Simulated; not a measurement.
# Zn2K2Sb2, PBE: a self-consistent calculation at fixed positions

Program: an electronic-structure code (development build), plane waves with its own PAW datasets. The cell is a known structure type with other elements put in, at an estimated volume. It was generated, and needn't be a real material.

## Input

Lengths are in Å, energies in eV and positions fractional. Keys for the starting density, mixing and convergence are left out.

```yaml
crystal:
  lattice:
    - [4.791195, 0.0, 0.0]
    - [0.0, 4.791195, 0.0]
    - [0.0, 0.0, 8.082443]
  atoms:
    - { symbol: Zn, position: [0.75, 0.25, 0.5] }
    - { symbol: Zn, position: [0.25, 0.75, 0.5] }
    - { symbol: K, position: [0.25, 0.25, 0.153] }
    - { symbol: K, position: [0.75, 0.75, 0.847] }
    - { symbol: Sb, position: [0.25, 0.25, 0.721] }
    - { symbol: Sb, position: [0.75, 0.75, 0.279] }
kpoints:
  mp_grid: { grid: [4, 4, 3], shift: [0.5, 0.5, 0.5] }
magnetization:
  spin_polarized: false
scf:
  occupations: { method: fermi_dirac }
  lower_state_search: "off"
hamiltonian:
  pseudopotentials: { kind: paw }
  xc: pbe
basis:
  ecutwfc: 420
```

## Result

- Free energy: -22684.5280 eV per cell, -3780.7547 eV per atom (its zero depends on the PAW datasets)
- Energy extrapolated to zero smearing: -22684.5258 eV per cell
- Valence electrons: 72
- k-points at the start of the run: 6
- Spin: not polarised

Electrons near each atom are the smooth valence density's integral over a sphere (radii in Å: Zn 1.40, K 1.40, Sb 1.40). The spheres may overlap, only waves up to 11 Å⁻¹ are summed, and the values aren't ionic charges.

| Atom | Electrons |
|---|---|
| Zn 1 | 10.92 |
| Zn 2 | 10.92 |
| K 3 | 7.87 |
| K 4 | 7.87 |
| Sb 5 | 13.08 |
| Sb 6 | 13.08 |

Long-wave Fourier components of the smooth valence density, as the integral over the cell of the density times exp(-iG·r), in electrons:

| h k l | d, Å | Re | Im |
|---|---|---|---|
| 0 0 1 | 8.082 | -18.4 | 0.00 |
| 0 1 1 | 4.122 | 11.5 | 0.00 |
| 0 1 -1 | 4.122 | -11.5 | 0.00 |
| 1 0 1 | 4.122 | 11.5 | 0.00 |
| 1 0 -1 | 4.122 | -11.5 | 0.00 |
| 0 0 2 | 4.041 | -5.71 | 0.00 |
| 1 1 0 | 3.388 | -12.8 | 0.00 |
| 1 -1 0 | 3.388 | 12.8 | 0.00 |
| 1 1 1 | 3.124 | -19.9 | 0.00 |
| 1 1 -1 | 3.124 | -19.9 | 0.00 |
| 1 -1 1 | 3.124 | 19.9 | 0.00 |
| 1 -1 -1 | 3.124 | 19.9 | 0.00 |
| 0 1 2 | 3.089 | -16.1 | 0.00 |
| 0 1 -2 | 3.089 | 16.1 | 0.00 |

This state isn't known to be the ground state.
